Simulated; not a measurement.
# Hf8O15, r2SCAN: a self-consistent calculation at fixed positions

Program: an electronic-structure code (development build), plane waves with its own PAW datasets. The cell is a crystal's, with a point defect. It was generated, and needn't be a real material.

## Input

Lengths are in Å, energies in eV and positions fractional. Keys for the starting density, mixing and convergence are left out.

```yaml
crystal:
  lattice:
    - [0.0, 5.09321944, 5.09321944]
    - [5.09321944, 0.0, 5.09321944]
    - [5.09321944, 5.09321944, 0.0]
  atoms:
    - { symbol: Hf, position: [0.004616474, 0.004616474, 0.004616474], spin: 0.25 }
    - { symbol: Hf, position: [0.004616474, 0.004616474, 0.486150579], spin: 0.25 }
    - { symbol: Hf, position: [0.004616474, 0.486150579, 0.004616474], spin: 0.25 }
    - { symbol: Hf, position: [0.0, 0.5, 0.5] }
    - { symbol: Hf, position: [0.486150579, 0.004616474, 0.004616474], spin: 0.25 }
    - { symbol: Hf, position: [0.5, 0.0, 0.5] }
    - { symbol: Hf, position: [0.5, 0.5, 0.0] }
    - { symbol: Hf, position: [0.5, 0.5, 0.5] }
    - { symbol: O, position: [0.125, 0.125, 0.125] }
    - { symbol: O, position: [0.125, 0.125, 0.625] }
    - { symbol: O, position: [0.125, 0.625, 0.125] }
    - { symbol: O, position: [0.125, 0.625, 0.625] }
    - { symbol: O, position: [0.625, 0.125, 0.125] }
    - { symbol: O, position: [0.625, 0.125, 0.625] }
    - { symbol: O, position: [0.625, 0.625, 0.125] }
    - { symbol: O, position: [0.625, 0.625, 0.625] }
    - { symbol: O, position: [0.375, 0.375, 0.375] }
    - { symbol: O, position: [0.375, 0.375, 0.875] }
    - { symbol: O, position: [0.375, 0.875, 0.375] }
    - { symbol: O, position: [0.375, 0.875, 0.875] }
    - { symbol: O, position: [0.875, 0.375, 0.375] }
    - { symbol: O, position: [0.875, 0.375, 0.875] }
    - { symbol: O, position: [0.875, 0.875, 0.375] }
kpoints:
  mp_grid: { grid: [3, 3, 3], shift: [0.0, 0.0, 0.0] }
magnetization:
  spin_polarized: true
scf:
  occupations: { method: fermi_dirac }
hamiltonian:
  pseudopotentials: { kind: paw }
  xc: r2scan
basis:
  ecutwfc: 500
total_charge: 1
```

## Result

- Free energy: -134454.8184 eV per cell, -5845.8617 eV per atom (its zero depends on the PAW datasets)
- Energy extrapolated to zero smearing: -134454.8175 eV per cell
- Valence electrons: 297
- k-points at the start of the run: 4
- Spin: collinear

Electrons near each atom are the smooth valence density's integral over a sphere (radii in Å: Hf 1.40, O 0.95). The spheres may overlap, only waves up to 11 Å⁻¹ are summed, and the values aren't ionic charges. The spin moments are the program's own, from other spheres that don't overlap.

| Atom | Electrons | Spin moment, μB |
|---|---|---|
| Hf 1 | 23.98 | 0.03 |
| Hf 2 | 23.98 | 0.03 |
| Hf 3 | 23.98 | 0.03 |
| Hf 4 | 24.00 | 0.00 |
| Hf 5 | 23.98 | 0.03 |
| Hf 6 | 24.00 | 0.00 |
| Hf 7 | 24.00 | 0.00 |
| Hf 8 | 24.00 | 0.00 |
| O 9 | 5.90 | 0.03 |
| O 10 | 5.81 | 0.03 |
| O 11 | 5.81 | 0.03 |
| O 12 | 5.81 | 0.03 |
| O 13 | 5.81 | 0.03 |
| O 14 | 5.81 | 0.03 |
| O 15 | 5.81 | 0.03 |
| O 16 | 5.83 | 0.00 |
| O 17 | 5.83 | 0.01 |
| O 18 | 5.84 | 0.00 |
| O 19 | 5.84 | 0.00 |
| O 20 | 5.84 | 0.00 |
| O 21 | 5.84 | 0.00 |
| O 22 | 5.84 | 0.00 |
| O 23 | 5.84 | 0.00 |

Long-wave Fourier components of the smooth valence density, as its integral over the cell times exp(-iG·r), in electrons:

| h k l | d, Å | Re | Im |
|---|---|---|---|
| 0 0 1 | 5.881 | -3.98 | -7.90 |
| 0 1 0 | 5.881 | -3.98 | -7.90 |
| 1 0 0 | 5.881 | -3.98 | -7.90 |
| 1 1 1 | 5.881 | 3.98 | -7.90 |
| 0 1 1 | 5.093 | 0.00 | -10.5 |
| 1 0 1 | 5.093 | 0.00 | -10.5 |
| 1 1 0 | 5.093 | 0.00 | -10.5 |
| 1 -1 0 | 3.602 | -4.76 | 0.00 |
| 1 2 1 | 3.602 | 4.76 | 0.00 |
| 2 1 1 | 3.602 | 4.76 | 0.00 |
| 0 1 -1 | 3.602 | -4.76 | 0.00 |
| 1 0 -1 | 3.602 | -4.76 | 0.00 |
| 1 1 2 | 3.602 | 4.76 | 0.00 |
| 1 -1 1 | 3.071 | -2.97 | -4.27 |

This state isn't known to be the ground state.
